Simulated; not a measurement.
# Si4Tb2, PBE: a self-consistent calculation at fixed positions

Program: an electronic-structure code (development build), plane waves with its own PAW datasets. The cell matches entry 4344492 of the Crystallography Open Database, at 1.027 times its volume per atom.

## Input

Lengths are in Å, energies in eV and positions fractional. Keys for the starting density, mixing and convergence are left out.

```yaml
crystal:
  lattice:
    - [3.87442676, 0.0, 4.17711635]
    - [-1.93721338, 3.35535447, 0.0]
    - [3.87442676, 0.0, -4.17711635]
  atoms:
    - { symbol: Si, position: [0.41665, 0.6667, 0.91665], spin: 0.0 }
    - { symbol: Si, position: [0.91665, 0.6667, 0.41665], spin: 0.0 }
    - { symbol: Si, position: [0.0833, 0.3333, 0.5833], spin: 0.0 }
    - { symbol: Si, position: [0.5833, 0.3333, 0.0833], spin: 0.0 }
    - { symbol: Tb, position: [0.0, 0.0, 0.0], spin: 6.0 }
    - { symbol: Tb, position: [0.5, 0.0, 0.5], spin: -6.0 }
kpoints:
  mp_grid: { grid: [4, 5, 4], shift: [0.5, 0.5, 0.5] }
magnetization:
  spin_polarized: true
scf:
  occupations: { method: fermi_dirac }
hamiltonian:
  pseudopotentials: { kind: paw }
  xc: pbe
basis:
  ecutwfc: 420
```

## Result

- Free energy: -22433.8776 eV per cell, -3738.9796 eV per atom (its zero depends on the PAW datasets)
- Energy extrapolated to zero smearing: -22433.6929 eV per cell
- Valence electrons: 54
- k-points at the start of the run: 40 (the crystal's symmetry wasn't imposed)
- Spin: collinear
- Total spin moment of the cell: about 0.0 μB

Electrons near each atom are the smooth valence density's integral over a sphere (radii in Å: Si 1.40, Tb 1.40). The spheres may overlap, only waves up to 11 Å⁻¹ are summed, and the values aren't ionic charges. The spin moments are the program's own, from other spheres that don't overlap.

| Atom | Electrons | Spin moment, μB |
|---|---|---|
| Si 1 | 3.88 | 0.00 |
| Si 2 | 3.88 | 0.00 |
| Si 3 | 3.88 | 0.00 |
| Si 4 | 3.88 | 0.00 |
| Tb 5 | 16.86 | 5.80 |
| Tb 6 | 16.86 | -5.80 |

Long-wave Fourier components of the smooth valence density, as its integral over the cell times exp(-iG·r), in electrons:

| h k l | d, Å | Re | Im |
|---|---|---|---|
| 1 0 -1 | 4.177 | 20.1 | 0.00 |
| 0 1 0 | 3.355 | 22.1 | 0.00 |
| 1 0 1 | 3.355 | 22.1 | 0.00 |
| 1 -1 1 | 3.355 | 22.1 | 0.00 |
| 1 -1 -1 | 2.616 | 21.8 | 0.00 |
| 1 1 -1 | 2.616 | 21.8 | 0.00 |
| 0 0 2 | 2.616 | 21.8 | 0.00 |
| 0 1 -2 | 2.616 | 21.8 | 0.00 |
| 2 0 0 | 2.616 | 21.8 | 0.00 |
| 2 -1 0 | 2.616 | 21.8 | 0.00 |
| 2 0 -2 | 2.089 | 16.5 | 0.00 |
| 1 1 1 | 1.937 | 14.4 | 0.00 |
| 1 -2 1 | 1.937 | 14.4 | 0.00 |
| 2 -1 2 | 1.937 | 14.4 | 0.00 |

This state isn't known to be the ground state. An open f shell has many self-consistent states, and a run often ends in a higher one.
